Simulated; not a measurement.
# Ru2F6, PBEsol +U with spin-orbit coupling: a self-consistent calculation at fixed positions

Program: an electronic-structure code (development build), plane waves with its own PAW datasets. The cell matches entry 2310598 of the Crystallography Open Database, at 0.983 times its volume per atom.

## Input

Lengths are in Å, energies in eV and positions fractional. Keys for the starting density, mixing and convergence are left out.

```yaml
crystal:
  lattice:
    - [0.0, -2.779709, 4.082065]
    - [2.267782, -1.607456, -4.082065]
    - [3.109728, 1.607456, 4.082065]
  atoms:
    - { symbol: Ru, position: [0.0, 0.0, 0.0], spin: 2, spin_axis: [0.57828, 0.29892, 0.7591] }
    - { symbol: Ru, position: [0.5, 0.5, 0.5], spin: -2, spin_axis: [0.57828, 0.29892, 0.7591] }
    - { symbol: F, position: [0.4, 0.9, 0.75] }
    - { symbol: F, position: [0.1, 0.25, 0.75] }
    - { symbol: F, position: [0.75, 0.6, 0.75] }
    - { symbol: F, position: [0.6, 0.1, 0.25] }
    - { symbol: F, position: [0.9, 0.75, 0.25] }
    - { symbol: F, position: [0.25, 0.4, 0.25] }
kpoints:
  mp_grid: { grid: [5, 5, 4], shift: [0.0, 0.0, 0.0] }
magnetization:
  noncollinear: true
  spin_orbit: true
scf:
  occupations: { method: gaussian, width: 0.1888 }
hamiltonian:
  pseudopotentials: { kind: paw_fr }
  xc: pbesol
  hubbard:
    projectors: all-electron-ortho-atomic
    sites: [{ species: Ru, l: d, u_eff: 2.89 }]
basis:
  ecutwfc: 420
```

## Result

- Free energy: -16430.8449 eV per cell, -2053.8556 eV per atom (its zero depends on the PAW datasets)
- Energy extrapolated to zero smearing: -16430.8449 eV per cell
- Valence electrons: 74
- k-points at the start of the run: 33
- Spin: spinor wavefunctions
- Total spin moment of the cell: about (0.0, 0.0, 0.0) μB

Electrons near each atom are the smooth valence density's integral over a sphere (radii in Å: Ru 1.40, F 0.96). The spheres may overlap, only waves up to 11 Å⁻¹ are summed, and the values aren't ionic charges. The spin moments are the program's own, under a smooth weight round each atom that overlaps its neighbours', so an atom can show some of a neighbour's spin and they needn't add up to the total.

| Atom | Electrons | Spin moment (x, y, z), μB |
|---|---|---|
| Ru 1 | 15.54 | 0.29, 0.15, 0.11 |
| Ru 2 | 15.54 | -0.29, -0.15, -0.11 |
| F 3 | 6.75 | 0.01, -0.01, 0.00 |
| F 4 | 6.75 | 0.00, 0.01, -0.01 |
| F 5 | 6.75 | -0.01, 0.01, 0.01 |
| F 6 | 6.75 | 0.01, -0.01, 0.00 |
| F 7 | 6.75 | 0.00, 0.01, -0.01 |
| F 8 | 6.75 | -0.01, 0.01, 0.01 |

Eigenvalues of the Hubbard occupation matrices (spin and orbital together):

- Ru 1 4d: 0.17 0.28 0.28 0.30 0.30 0.98 0.98 0.98 0.98 0.99
- Ru 2 4d: 0.17 0.28 0.28 0.30 0.30 0.98 0.98 0.98 0.98 0.99

Long-wave Fourier components of the smooth valence density, as its integral over the cell times exp(-iG·r), in electrons:

| h k l | d, Å | Re | Im |
|---|---|---|---|
| 1 -1 0 | 3.626 | 23.8 | 0.00 |
| 0 1 -1 | 3.626 | 23.8 | 0.00 |
| 1 0 1 | 3.626 | 23.8 | 0.00 |
| 0 1 1 | 2.671 | 15.3 | 0.00 |
| 1 0 -1 | 2.671 | 15.3 | 0.00 |
| 1 -1 2 | 2.671 | 15.3 | 0.00 |
| 1 1 0 | 2.469 | 1.33 | 0.00 |
| 2 -1 1 | 2.469 | 1.33 | 0.00 |
| 1 -2 1 | 2.469 | 1.33 | 0.00 |
| 0 0 2 | 2.280 | -12.6 | 0.00 |
| 1 1 1 | 2.171 | 22.0 | 0.00 |
| 1 1 -1 | 2.171 | -22.0 | 0.00 |
| 1 -2 0 | 2.171 | -22.0 | 0.00 |
| 2 -1 0 | 2.171 | 22.0 | 0.00 |

This state isn't known to be the ground state.
